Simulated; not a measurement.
# Zn8Sb8, r2SCAN: a self-consistent calculation at fixed positions

Program: an electronic-structure code (development build), plane waves with its own PAW datasets. The cell is a known structure type with other elements put in, at an estimated volume, with no exact symmetry. It was generated, and needn't be a real material.

## Input

Lengths are in Å, energies in eV and positions fractional. Keys for the starting density, mixing and convergence are left out.

```yaml
crystal:
  lattice:
    - [6.08522989, -0.01789776, 0.02771952]
    - [-0.02228186, 7.64082561, -0.12852502]
    - [0.03617667, -0.13473483, 7.97049362]
  atoms:
    - { symbol: Zn, position: [0.453857, 0.133113, 0.932502] }
    - { symbol: Zn, position: [0.009231, 0.882169, 0.366912] }
    - { symbol: Zn, position: [0.957793, 0.364899, 0.161789] }
    - { symbol: Zn, position: [0.544544, 0.592913, 0.657386] }
    - { symbol: Zn, position: [0.542363, 0.898293, 0.128704] }
    - { symbol: Zn, position: [0.967012, 0.06319, 0.686365] }
    - { symbol: Zn, position: [0.105081, 0.652942, 0.879786] }
    - { symbol: Zn, position: [0.440036, 0.393446, 0.371836] }
    - { symbol: Sb, position: [0.080356, 0.04572, 0.127726] }
    - { symbol: Sb, position: [0.345402, 0.926053, 0.634146] }
    - { symbol: Sb, position: [0.595129, 0.443647, 0.874872] }
    - { symbol: Sb, position: [0.840274, 0.614118, 0.383837] }
    - { symbol: Sb, position: [0.874458, 0.942495, 0.892471] }
    - { symbol: Sb, position: [0.632283, 0.076763, 0.409811] }
    - { symbol: Sb, position: [0.350647, 0.58594, 0.081195] }
    - { symbol: Sb, position: [0.156731, 0.381922, 0.56919] }
kpoints:
  mp_grid: { grid: [3, 3, 3], shift: [0.5, 0.0, 0.5] }
magnetization:
  spin_polarized: false
scf:
  occupations: { method: fermi_dirac, width: 0.0922 }
  lower_state_search: "off"
hamiltonian:
  pseudopotentials: { kind: paw }
  xc: r2scan
basis:
  ecutwfc: 500
```

## Result

- Free energy: -78590.0725 eV per cell, -4911.8795 eV per atom (its zero depends on the PAW datasets)
- Energy extrapolated to zero smearing: -78590.0556 eV per cell
- Valence electrons: 216
- k-points at the start of the run: 14
- Spin: not polarised

Electrons near each atom are the smooth valence density's integral over a sphere (radii in Å: Zn 1.40, Sb 1.40). The spheres may overlap, only waves up to 11 Å⁻¹ are summed, and the values aren't ionic charges.

| Atom | Electrons |
|---|---|
| Zn 1 | 11.23 |
| Zn 2 | 11.64 |
| Zn 3 | 11.13 |
| Zn 4 | 11.60 |
| Zn 5 | 11.29 |
| Zn 6 | 11.93 |
| Zn 7 | 11.36 |
| Zn 8 | 11.35 |
| Sb 9 | 13.50 |
| Sb 10 | 13.19 |
| Sb 11 | 13.59 |
| Sb 12 | 13.25 |
| Sb 13 | 13.86 |
| Sb 14 | 13.20 |
| Sb 15 | 13.50 |
| Sb 16 | 13.17 |

Long-wave Fourier components of the smooth valence density, as its integral over the cell times exp(-iG·r), in electrons:

| h k l | d, Å | Re | Im |
|---|---|---|---|
| 0 0 1 | 7.967 | 4.73 | -0.81 |
| 0 1 0 | 7.638 | 8.35 | 4.36 |
| 1 0 0 | 6.085 | -0.73 | -4.66 |
| 0 1 -1 | 5.608 | 7.00 | 2.97 |
| 0 1 1 | 5.423 | 1.43 | 4.46 |
| 1 0 1 | 4.857 | 4.06 | -11.2 |
| 1 0 -1 | 4.815 | -8.63 | 3.74 |
| 1 -1 0 | 4.772 | 18.4 | 2.78 |
| 1 1 0 | 4.746 | 15.5 | 11.5 |
| 1 -1 1 | 4.146 | -2.77 | 11.8 |
| 1 1 -1 | 4.103 | 12.4 | -13.0 |
| 1 1 1 | 4.053 | 17.2 | 16.6 |
| 1 -1 -1 | 4.044 | -7.47 | -2.47 |
| 0 0 2 | 3.983 | 9.53 | 5.03 |

This state isn't known to be the ground state.
